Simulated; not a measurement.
# Li6O5Pb, r2SCAN with spin-orbit coupling: a self-consistent calculation at fixed positions

Program: an electronic-structure code (development build), plane waves with its own PAW datasets. The cell is a known structure type with other elements put in, at an estimated volume. It was generated, and needn't be a real material.

## Input

Lengths are in Å, energies in eV and positions fractional. Keys for the starting density, mixing and convergence are left out.

```yaml
crystal:
  lattice:
    - [0.0, 0.0, 4.916765]
    - [3.416908, -3.416908, 2.458383]
    - [3.416908, 3.416908, -2.458383]
  atoms:
    - { symbol: Li, position: [0.283, 0.0, 0.586] }
    - { symbol: Li, position: [0.283, 0.414, 0.0] }
    - { symbol: Li, position: [0.697, 0.0, 0.414] }
    - { symbol: Li, position: [0.697, 0.586, 0.0] }
    - { symbol: O, position: [0.0, 0.272, 0.272] }
    - { symbol: O, position: [0.272, 0.728, 0.272] }
    - { symbol: O, position: [0.0, 0.728, 0.728] }
    - { symbol: O, position: [0.728, 0.272, 0.728] }
    - { symbol: O, position: [0.45, 0.0, 0.0] }
    - { symbol: Li, position: [0.75, 0.5, 0.5] }
    - { symbol: Li, position: [0.25, 0.5, 0.5] }
    - { symbol: Pb, position: [0.06, 0.0, 0.0] }
kpoints:
  mp_grid: { grid: [5, 4, 4], shift: [0.5, 0.0, 0.0] }
magnetization:
  noncollinear: true
  spin_orbit: true
scf:
  occupations: { method: gaussian, width: 0.0896 }
hamiltonian:
  pseudopotentials: { kind: paw_fr }
  xc: r2scan
basis:
  ecutwfc: 500
```

## Result

- Free energy: -15965.0406 eV per cell, -1330.4200 eV per atom (its zero depends on the PAW datasets)
- Energy extrapolated to zero smearing: -15965.0406 eV per cell
- Valence electrons: 62
- k-points at the start of the run: 27
- Spin: spinor wavefunctions, with every site's spin moment under 0.01 μB

Electrons near each atom are the smooth valence density's integral over a sphere (radii in Å: Li 1.40, O 0.95, Pb 1.40). The spheres may overlap, only waves up to 11 Å⁻¹ are summed, and the values aren't ionic charges.

| Atom | Electrons |
|---|---|
| Li 1 | 3.28 |
| Li 2 | 3.28 |
| Li 3 | 3.28 |
| Li 4 | 3.28 |
| O 5 | 5.85 |
| O 6 | 5.85 |
| O 7 | 5.85 |
| O 8 | 5.85 |
| O 9 | 5.83 |
| Li 10 | 3.68 |
| Li 11 | 3.68 |
| Pb 12 | 13.68 |

Long-wave Fourier components of the smooth valence density, as its integral over the cell times exp(-iG·r), in electrons:

| h k l | d, Å | Re | Im |
|---|---|---|---|
| 0 0 1 | 4.832 | 8.92 | 0.00 |
| 0 1 0 | 4.832 | 8.92 | 0.00 |
| 1 1 -1 | 3.991 | 10.5 | -5.21 |
| 1 0 -1 | 3.991 | 10.5 | -5.21 |
| 1 0 0 | 3.991 | 10.5 | -5.21 |
| 1 1 0 | 3.991 | 10.5 | -5.21 |
| 0 1 1 | 3.417 | 11.0 | 0.00 |
| 0 1 -1 | 3.417 | 11.0 | 0.00 |
| 1 1 -2 | 2.596 | -5.57 | -3.53 |
| 1 0 -2 | 2.596 | -5.57 | -3.53 |
| 1 2 0 | 2.596 | -5.57 | -3.53 |
| 1 2 -1 | 2.596 | -5.57 | -3.53 |
| 1 0 1 | 2.596 | -5.57 | -3.53 |
| 1 1 1 | 2.596 | -5.57 | -3.53 |

This state isn't known to be the ground state.
